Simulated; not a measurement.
# F6MgPd, r2SCAN with spin-orbit coupling: a self-consistent calculation at fixed positions

Program: an electronic-structure code (development build), plane waves with its own PAW datasets. The cell is strained, with displaced atoms. It was generated, and needn't be a real material.

## Input

Lengths are in Å, energies in eV and positions fractional. Keys for the starting density, mixing and convergence are left out.

```yaml
crystal:
  lattice:
    - [2.547776, 4.391169, 0.069733]
    - [-2.431824, 4.324224, -0.056776]
    - [0.075495, -2.898381, 4.535626]
  atoms:
    - { symbol: F, position: [0.244418, 0.630897, 0.780806] }
    - { symbol: F, position: [0.917664, 0.235721, 0.781081] }
    - { symbol: F, position: [0.6132, 0.910831, 0.771931] }
    - { symbol: F, position: [0.744347, 0.378849, 0.233267] }
    - { symbol: F, position: [0.093621, 0.756107, 0.212234] }
    - { symbol: F, position: [0.390958, 0.088293, 0.229488] }
    - { symbol: Mg, position: [0.49789, 0.496421, 0.50406] }
    - { symbol: Pd, position: [0.001943, 0.998506, 0.010613], spin: 1, spin_axis: [0.01402, -0.53842, 0.84256] }
kpoints:
  mp_grid: { grid: [4, 5, 4], shift: [0.5, 0.0, 0.0] }
magnetization:
  noncollinear: true
  spin_orbit: true
scf:
  occupations: { method: fermi_dirac }
hamiltonian:
  pseudopotentials: { kind: paw_fr }
  xc: r2scan
basis:
  ecutwfc: 500
```

## Result

- Free energy: -13763.6988 eV per cell, -1720.4624 eV per atom (its zero depends on the PAW datasets)
- Energy extrapolated to zero smearing: -13763.6988 eV per cell
- Valence electrons: 70
- k-points at the start of the run: 80
- Spin: spinor wavefunctions, with every site's spin moment under 0.01 μB

Electrons near each atom are the smooth valence density's integral over a sphere (radii in Å: F 0.96, Mg 1.40, Pd 1.40). The spheres may overlap, only waves up to 11 Å⁻¹ are summed, and the values aren't ionic charges.

| Atom | Electrons |
|---|---|
| F 1 | 6.81 |
| F 2 | 6.76 |
| F 3 | 6.72 |
| F 4 | 6.79 |
| F 5 | 6.83 |
| F 6 | 6.73 |
| Mg 7 | 9.26 |
| Pd 8 | 18.73 |

Long-wave Fourier components of the smooth valence density, as the integral over the cell of the density times exp(-iG·r), in electrons:

| h k l | d, Å | Re | Im |
|---|---|---|---|
| 0 0 1 | 4.536 | 12.4 | -0.75 |
| 1 0 0 | 4.216 | 6.89 | -0.49 |
| 1 1 -1 | 4.147 | 7.43 | 1.12 |
| 0 1 0 | 4.026 | 8.25 | 0.23 |
| 0 1 -1 | 3.688 | 23.6 | 1.42 |
| 1 1 0 | 3.672 | 23.9 | 0.30 |
| 1 0 -1 | 3.603 | 23.0 | -0.51 |
| 1 0 1 | 2.745 | 16.4 | -0.82 |
| 1 1 -2 | 2.679 | 13.2 | 1.92 |
| 0 1 1 | 2.607 | 14.3 | 0.48 |
| 2 1 -1 | 2.538 | 2.25 | 0.73 |
| 1 -1 0 | 2.487 | 1.70 | -0.42 |
| 1 2 -1 | 2.479 | 2.06 | 1.27 |
| 0 1 -2 | 2.340 | 0.00 | 1.28 |

This state isn't known to be the ground state.
